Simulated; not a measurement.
# H3TbEuRh3Lu, a composed functional: a self-consistent calculation at fixed positions

Program: an electronic-structure code (development build), plane waves with its own PAW datasets. The cell is a stack of two films. It was generated, and needn't be a real material.

## Input

Lengths are in Å, energies in eV and positions fractional. Keys for the starting density, mixing and convergence are left out.

```yaml
crystal:
  lattice:
    - [4.166811, -0.008049, -0.06303]
    - [0.008049, -3.953862, 0.01643]
    - [-0.134602, -0.035086, 8.933401]
  atoms:
    - { symbol: H, position: [0.064773, 0.389263, 0.112505] }
    - { symbol: H, position: [0.544313, 0.870941, 0.10676] }
    - { symbol: H, position: [0.041, 0.926999, 0.366701] }
    - { symbol: Tb, position: [0.075052, 0.929072, 0.109211], spin: 6.0 }
    - { symbol: Eu, position: [0.578614, 0.4044, 0.350558], spin: 7.0 }
    - { symbol: Rh, position: [0.256878, 0.471913, 0.614106], spin: 1.0 }
    - { symbol: Rh, position: [0.726917, 0.476914, 0.839509], spin: 1.0 }
    - { symbol: Rh, position: [0.750147, 0.981691, 0.606141], spin: 1.0 }
    - { symbol: Lu, position: [0.240472, 0.006774, 0.848691] }
kpoints:
  mp_grid: { grid: [4, 5, 2], shift: [0.5, 0.0, 0.5] }
magnetization:
  spin_polarized: true
scf:
  occupations: { method: fermi_dirac, width: 0.0448 }
hamiltonian:
  pseudopotentials: { kind: paw }
  xc:
    exchange: { pbe: { weight: 1.0, kappa: 1.131, mu: 0.18 } }
    correlation: lda
basis:
  ecutwfc: 420
```

## Result

- Free energy: -52868.0011 eV per cell, -5874.2223 eV per atom (its zero depends on the PAW datasets)
- Energy extrapolated to zero smearing: -52867.9625 eV per cell
- Valence electrons: 115
- k-points at the start of the run: 20
- Spin: collinear
- Total spin moment of the cell: about 12.6 μB

Electrons near each atom are the smooth valence density's integral over a sphere (radii in Å: H 0.66, Tb 1.40, Eu 1.40, Rh 1.40, Lu 1.40). The spheres may overlap, only waves up to 11 Å⁻¹ are summed, and the values aren't ionic charges. The spin moments are the program's own, from other spheres that don't overlap.

| Atom | Electrons | Spin moment, μB |
|---|---|---|
| H 1 | 0.76 | -0.01 |
| H 2 | 0.71 | -0.01 |
| H 3 | 0.62 | -0.01 |
| Tb 4 | 17.14 | 5.38 |
| Eu 5 | 14.86 | 6.64 |
| Rh 6 | 16.19 | -0.12 |
| Rh 7 | 16.20 | -0.01 |
| Rh 8 | 16.12 | -0.12 |
| Lu 9 | 23.19 | -0.01 |

Long-wave Fourier components of the smooth valence density, as its integral over the cell times exp(-iG·r), in electrons:

| h k l | d, Å | Re | Im |
|---|---|---|---|
| 0 0 1 | 8.930 | 2.88 | 27.7 |
| 0 0 2 | 4.465 | -8.10 | 1.80 |
| 1 0 0 | 4.165 | 1.40 | -7.89 |
| 0 1 0 | 3.954 | 10.4 | -3.86 |
| 1 0 -1 | 3.819 | 9.07 | -11.9 |
| 1 0 1 | 3.732 | 20.7 | -13.8 |
| 0 1 1 | 3.626 | 19.7 | 11.3 |
| 0 1 -1 | 3.604 | 16.6 | 2.88 |
| 1 0 -2 | 3.093 | 8.11 | 17.5 |
| 1 0 2 | 3.001 | 1.65 | -17.9 |
| 0 0 3 | 2.977 | -13.1 | 9.72 |
| 0 1 2 | 2.972 | 15.7 | -6.69 |
| 0 1 -2 | 2.948 | -6.67 | 13.7 |
| 1 1 0 | 2.874 | 20.6 | -5.85 |

This state isn't known to be the ground state. An open f shell has many self-consistent states, and a run often ends in a higher one.
